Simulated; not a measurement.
# La4H8, r2SCAN: a self-consistent calculation at fixed positions

Program: an electronic-structure code (development build), plane waves with its own PAW datasets. The cell is a known structure type with other elements put in, at an estimated volume, with no exact symmetry. It was generated, and needn't be a real material.

## Input

Lengths are in Å, energies in eV and positions fractional. Keys for the starting density, mixing and convergence are left out.

```yaml
crystal:
  lattice:
    - [6.43420521, 0.02651123, -0.02772774]
    - [0.01607483, 3.89731241, -0.02293893]
    - [-0.0318336, -0.04343264, 7.35744767]
  atoms:
    - { symbol: La, position: [0.294017, 0.172256, 0.901089] }
    - { symbol: La, position: [0.254308, 0.779713, 0.404844] }
    - { symbol: La, position: [0.794908, 0.257835, 0.614578] }
    - { symbol: La, position: [0.779755, 0.739122, 0.091147] }
    - { symbol: H, position: [0.620482, 0.234048, 0.904163] }
    - { symbol: H, position: [0.862908, 0.702272, 0.438895] }
    - { symbol: H, position: [0.123986, 0.244038, 0.573583] }
    - { symbol: H, position: [0.36095, 0.740411, 0.094091] }
    - { symbol: H, position: [0.080947, 0.258846, 0.127057] }
    - { symbol: H, position: [0.464521, 0.792896, 0.647234] }
    - { symbol: H, position: [0.551567, 0.294381, 0.293285] }
    - { symbol: H, position: [0.932506, 0.766311, 0.859973] }
kpoints:
  mp_grid: { grid: [3, 5, 3], shift: [0.5, 0.5, 0.0] }
magnetization:
  spin_polarized: false
scf:
  occupations: { method: fermi_dirac }
  lower_state_search: "off"
hamiltonian:
  pseudopotentials: { kind: paw }
  xc: r2scan
basis:
  ecutwfc: 500
```

## Result

- Free energy: -25191.4902 eV per cell, -2099.2908 eV per atom (its zero depends on the PAW datasets)
- Energy extrapolated to zero smearing: -25191.3782 eV per cell
- Valence electrons: 52
- k-points at the start of the run: 23
- Spin: not polarised

Electrons near each atom are the smooth valence density's integral over a sphere (radii in Å: La 1.40, H 0.66). The spheres may overlap, only waves up to 11 Å⁻¹ are summed, and the values aren't ionic charges.

| Atom | Electrons |
|---|---|
| La 1 | 8.24 |
| La 2 | 8.18 |
| La 3 | 8.20 |
| La 4 | 8.21 |
| H 5 | 0.70 |
| H 6 | 0.67 |
| H 7 | 0.70 |
| H 8 | 0.67 |
| H 9 | 0.64 |
| H 10 | 0.64 |
| H 11 | 0.59 |
| H 12 | 0.69 |

Long-wave Fourier components of the smooth valence density, as its integral over the cell times exp(-iG·r), in electrons:

| h k l | d, Å | Re | Im |
|---|---|---|---|
| 0 0 1 | 7.357 | 0.99 | 1.24 |
| 1 0 0 | 6.434 | 1.29 | -0.16 |
| 1 0 -1 | 4.864 | -1.02 | 1.15 |
| 1 0 1 | 4.823 | -3.24 | 0.66 |
| 0 1 0 | 3.897 | 2.97 | 0.49 |
| 0 0 2 | 3.678 | 7.37 | -0.58 |
| 0 1 -1 | 3.461 | -8.96 | -1.59 |
| 0 1 1 | 3.427 | 11.3 | 1.58 |
| 1 1 0 | 3.345 | -0.67 | -3.24 |
| 1 -1 0 | 3.321 | -1.13 | -4.25 |
| 2 0 0 | 3.217 | -13.9 | 6.36 |
| 1 0 -2 | 3.205 | -12.1 | 2.14 |
| 1 0 2 | 3.182 | 14.2 | -3.75 |
| 1 1 -1 | 3.062 | -12.5 | 2.28 |

This state isn't known to be the ground state.
